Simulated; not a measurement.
# Tl4S6Hf2, r2SCAN with spin-orbit coupling: a self-consistent calculation at fixed positions

Program: an electronic-structure code (development build), plane waves with its own PAW datasets. The cell is a crystal's, with a point defect. It was generated, and needn't be a real material.

## Input

Lengths are in Å, energies in eV and positions fractional. Keys for the starting density, mixing and convergence are left out.

```yaml
crystal:
  lattice:
    - [7.953514, 0.002368, -0.008845]
    - [0.001127, 3.790948, -0.000485]
    - [-1.352113, -0.001715, 10.294544]
  atoms:
    - { symbol: Tl, position: [0.065447, 0.229039, 0.657964] }
    - { symbol: Tl, position: [0.937916, 0.746596, 0.338973] }
    - { symbol: Tl, position: [0.760116, 0.248789, 0.004044] }
    - { symbol: Tl, position: [0.257627, 0.727589, 0.988771] }
    - { symbol: S, position: [0.412326, 0.280151, 0.331948] }
    - { symbol: Hf, position: [0.587958, 0.778254, 0.661779] }
    - { symbol: S, position: [0.134635, 0.268204, 0.197627] }
    - { symbol: S, position: [0.872646, 0.76381, 0.813141] }
    - { symbol: S, position: [0.462667, 0.246702, 0.7865] }
    - { symbol: Hf, position: [0.533101, 0.780062, 0.209896] }
    - { symbol: S, position: [0.693534, 0.230319, 0.508089] }
    - { symbol: S, position: [0.318752, 0.772019, 0.491884] }
kpoints:
  mp_grid: { grid: [3, 5, 2], shift: [0.0, 0.5, 0.5] }
magnetization:
  noncollinear: true
  spin_orbit: true
scf:
  occupations: { method: fermi_dirac, width: 0.0534 }
hamiltonian:
  pseudopotentials: { kind: paw_fr }
  xc: r2scan
total_charge: 1
basis:
  ecutwfc: 500
```

## Result

- Free energy: -82563.7309 eV per cell, -6880.3109 eV per atom (its zero depends on the PAW datasets)
- Energy extrapolated to zero smearing: -82563.6930 eV per cell
- Valence electrons: 139
- k-points at the start of the run: 15
- Spin: spinor wavefunctions, with every site's spin moment under 0.01 μB

Electrons near each atom are the smooth valence density's integral over a sphere (radii in Å: Tl 1.40, S 1.32, Hf 1.40). The spheres may overlap, only waves up to 11 Å⁻¹ are summed, and the values aren't ionic charges.

| Atom | Electrons |
|---|---|
| Tl 1 | 11.13 |
| Tl 2 | 11.13 |
| Tl 3 | 11.13 |
| Tl 4 | 11.15 |
| S 5 | 5.27 |
| Hf 6 | 23.77 |
| S 7 | 5.09 |
| S 8 | 5.22 |
| S 9 | 5.33 |
| Hf 10 | 23.67 |
| S 11 | 5.26 |
| S 12 | 5.18 |

Long-wave Fourier components of the smooth valence density, as its integral over the cell times exp(-iG·r), in electrons:

| h k l | d, Å | Re | Im |
|---|---|---|---|
| 0 0 1 | 10.293 | -4.46 | -1.92 |
| 1 0 0 | 7.885 | -29.0 | 13.3 |
| 1 0 -1 | 6.698 | 7.33 | -7.87 |
| 1 0 1 | 5.897 | -4.57 | -0.03 |
| 0 0 2 | 5.146 | -21.6 | -23.3 |
| 1 0 -2 | 4.595 | 10.9 | -27.8 |
| 1 0 2 | 4.072 | 22.3 | 14.6 |
| 2 0 0 | 3.942 | 21.2 | -18.7 |
| 2 0 -1 | 3.854 | -30.9 | 16.7 |
| 0 1 0 | 3.791 | 7.27 | 31.5 |
| 0 1 -1 | 3.558 | -12.6 | -5.83 |
| 0 1 1 | 3.557 | 6.56 | -2.58 |
| 2 0 1 | 3.530 | -5.74 | -0.44 |
| 0 0 3 | 3.431 | 25.8 | 15.0 |

A later search on this cell and these settings reached a lower state, so the state above isn't the ground state.
